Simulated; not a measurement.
# Rh6As4Yb, revPBE: a self-consistent calculation at fixed positions

Program: an electronic-structure code (development build), plane waves with its own PAW datasets. The cell is a slab in vacuum. It was generated, and needn't be a real material.

## Input

Lengths are in Å, energies in eV and positions fractional. Keys for the starting density, mixing and convergence are left out.

```yaml
crystal:
  lattice:
    - [7.226697, 0.0, 0.0]
    - [-3.266878, -7.440426, 0.0]
    - [0.0, 0.0, 19.43231404]
  atoms:
    - { symbol: Rh, position: [0.953039, 0.468135, 0.554933] }
    - { symbol: Rh, position: [0.853687, 0.743522, 0.48310414] }
    - { symbol: Rh, position: [0.563203, 0.485443, 0.53518324] }
    - { symbol: As, position: [0.188194, 0.90949, 0.4621743] }
    - { symbol: As, position: [0.301792, 0.56713, 0.54424612] }
    - { symbol: As, position: [0.676446, 0.955122, 0.44513015] }
    - { symbol: As, position: [0.676605, 0.405434, 0.43741574] }
    - { symbol: Yb, position: [0.073993, 0.139135, 0.48154082] }
    - { symbol: Rh, position: [0.613795, 0.87857, 0.56258426] }
    - { symbol: Rh, position: [0.530823, 0.126793, 0.51550467] }
    - { symbol: Rh, position: [0.221529, 0.841006, 0.5625013] }
kpoints:
  mp_grid: { grid: [3, 3, 1], shift: [0.0, 0.0, 0.0] }
magnetization:
  spin_polarized: false
scf:
  occupations: { method: fermi_dirac, width: 0.1073 }
  lower_state_search: "off"
hamiltonian:
  pseudopotentials: { kind: paw }
  xc: revpbe
efield:
  axis: 3
  dipole_correction: true
  amplitude: 0.211
basis:
  ecutwfc: 420
```

## Result

- Free energy: -71688.7188 eV per cell, -6517.1563 eV per atom (its zero depends on the PAW datasets)
- Energy extrapolated to zero smearing: -71688.4775 eV per cell
- Valence electrons: 186
- k-points at the start of the run: 5
- Spin: not polarised

Electrons near each atom are the smooth valence density's integral over a sphere (radii in Å: Rh 1.40, As 1.40, Yb 1.40). The spheres may overlap, only waves up to 11 Å⁻¹ are summed, and the values aren't ionic charges.

| Atom | Electrons |
|---|---|
| Rh 1 | 16.02 |
| Rh 2 | 16.34 |
| Rh 3 | 16.44 |
| As 4 | 14.94 |
| As 5 | 14.32 |
| As 6 | 14.14 |
| As 7 | 14.05 |
| Yb 8 | 22.19 |
| Rh 9 | 16.18 |
| Rh 10 | 16.24 |
| Rh 11 | 16.50 |

Long-wave Fourier components of the smooth valence density, as its integral over the cell times exp(-iG·r), in electrons:

| h k l | d, Å | Re | Im |
|---|---|---|---|
| 0 0 1 | 19.432 | -176 | 9.17 |
| 0 0 2 | 9.716 | 150 | -16.3 |
| 0 1 0 | 7.440 | 14.2 | 16.3 |
| 0 1 1 | 6.949 | -22.2 | -22.3 |
| 0 1 -1 | 6.949 | -5.75 | -6.68 |
| 1 0 0 | 6.617 | -6.03 | 9.80 |
| 0 0 3 | 6.477 | -113 | 19.9 |
| 1 -1 0 | 6.380 | -3.30 | -13.7 |
| 1 0 1 | 6.264 | 13.4 | -12.9 |
| 1 0 -1 | 6.264 | -3.30 | -4.66 |
| 1 -1 1 | 6.061 | -4.93 | 3.65 |
| 1 -1 -1 | 6.061 | 7.88 | 23.2 |
| 0 1 2 | 5.907 | 27.9 | 24.8 |
| 0 1 -2 | 5.907 | -1.19 | -5.62 |

This state isn't known to be the ground state.
